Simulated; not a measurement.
# FeC5O5, r2SCAN: a self-consistent calculation at fixed positions

Program: an electronic-structure code (development build), plane waves with its own PAW datasets. The system is an isolated atom, molecule or cluster in a periodic box.

## Input

Lengths are in Å, energies in eV and positions fractional. Keys for the starting density, mixing and convergence are left out.

```yaml
crystal:
  lattice:
    - [14.71938, 0.0, 0.0]
    - [0.0, 13.60825, 0.0]
    - [0.0, 0.0, 14.697001]
  atoms:
    - { symbol: Fe, position: [0.499855127, 0.544008732, 0.500335564], spin: 4 }
    - { symbol: C, position: [0.43764494, 0.419595783, 0.50006298] }
    - { symbol: O, position: [0.397222809, 0.344443932, 0.500650302] }
    - { symbol: C, position: [0.53562192, 0.600461141, 0.614622637] }
    - { symbol: O, position: [0.561252592, 0.636888446, 0.681072409] }
    - { symbol: C, position: [0.52575934, 0.608274383, 0.387525175] }
    - { symbol: O, position: [0.541014573, 0.64646218, 0.318927591] }
    - { symbol: C, position: [0.385230819, 0.614691454, 0.509409857] }
    - { symbol: O, position: [0.318442692, 0.655556068, 0.51281621] }
    - { symbol: C, position: [0.613393532, 0.471957405, 0.49065809] }
    - { symbol: O, position: [0.681557308, 0.43316631, 0.488467924] }
kpoints:
  mp_grid: { grid: [1, 1, 1], shift: [0.0, 0.0, 0.0] }
magnetization:
  spin_polarized: true
scf:
  occupations: { method: fermi_dirac }
hamiltonian:
  pseudopotentials: { kind: paw }
  xc: r2scan
basis:
  ecutwfc: 500
```

## Result

- Free energy: -8580.6686 eV per cell, -780.0608 eV per atom (its zero depends on the PAW datasets)
- Energy extrapolated to zero smearing: -8580.6686 eV per cell
- Valence electrons: 66
- k-points at the start of the run: 1
- Spin: collinear, with every site's spin moment under 0.01 μB

Electrons near each atom are the smooth valence density's integral over a sphere (radii in Å: Fe 1.40, C 1.06, O 0.95). The spheres may overlap, only waves up to 11 Å⁻¹ are summed, and the values aren't ionic charges.

| Atom | Electrons |
|---|---|
| Fe 1 | 16.87 |
| C 2 | 4.62 |
| O 3 | 5.93 |
| C 4 | 4.75 |
| O 5 | 5.98 |
| C 6 | 4.77 |
| O 7 | 5.98 |
| C 8 | 4.87 |
| O 9 | 6.02 |
| C 10 | 4.86 |
| O 11 | 6.02 |

Long-wave Fourier components of the smooth valence density, as its integral over the cell times exp(-iG·r), in electrons:

| h k l | d, Å | Re | Im |
|---|---|---|---|
| 1 0 0 | 14.719 | -53.6 | 0.14 |
| 0 0 1 | 14.697 | -55.9 | 0.15 |
| 0 1 0 | 13.608 | -50.7 | 15.8 |
| 1 0 1 | 10.400 | 44.6 | 2.52 |
| 1 0 -1 | 10.400 | 44.0 | 2.25 |
| 1 1 0 | 9.992 | 43.0 | -16.8 |
| 1 -1 0 | 9.992 | 40.5 | 11.5 |
| 0 1 1 | 9.985 | 43.5 | -9.25 |
| 0 1 -1 | 9.985 | 44.4 | -8.80 |
| 1 1 1 | 8.263 | -38.9 | 8.74 |
| 1 1 -1 | 8.263 | -38.3 | 8.99 |
| 1 -1 1 | 8.263 | -32.6 | -6.45 |
| 1 -1 -1 | 8.263 | -32.4 | -7.23 |
| 2 0 0 | 7.360 | 28.3 | -1.43 |

This state isn't known to be the ground state.
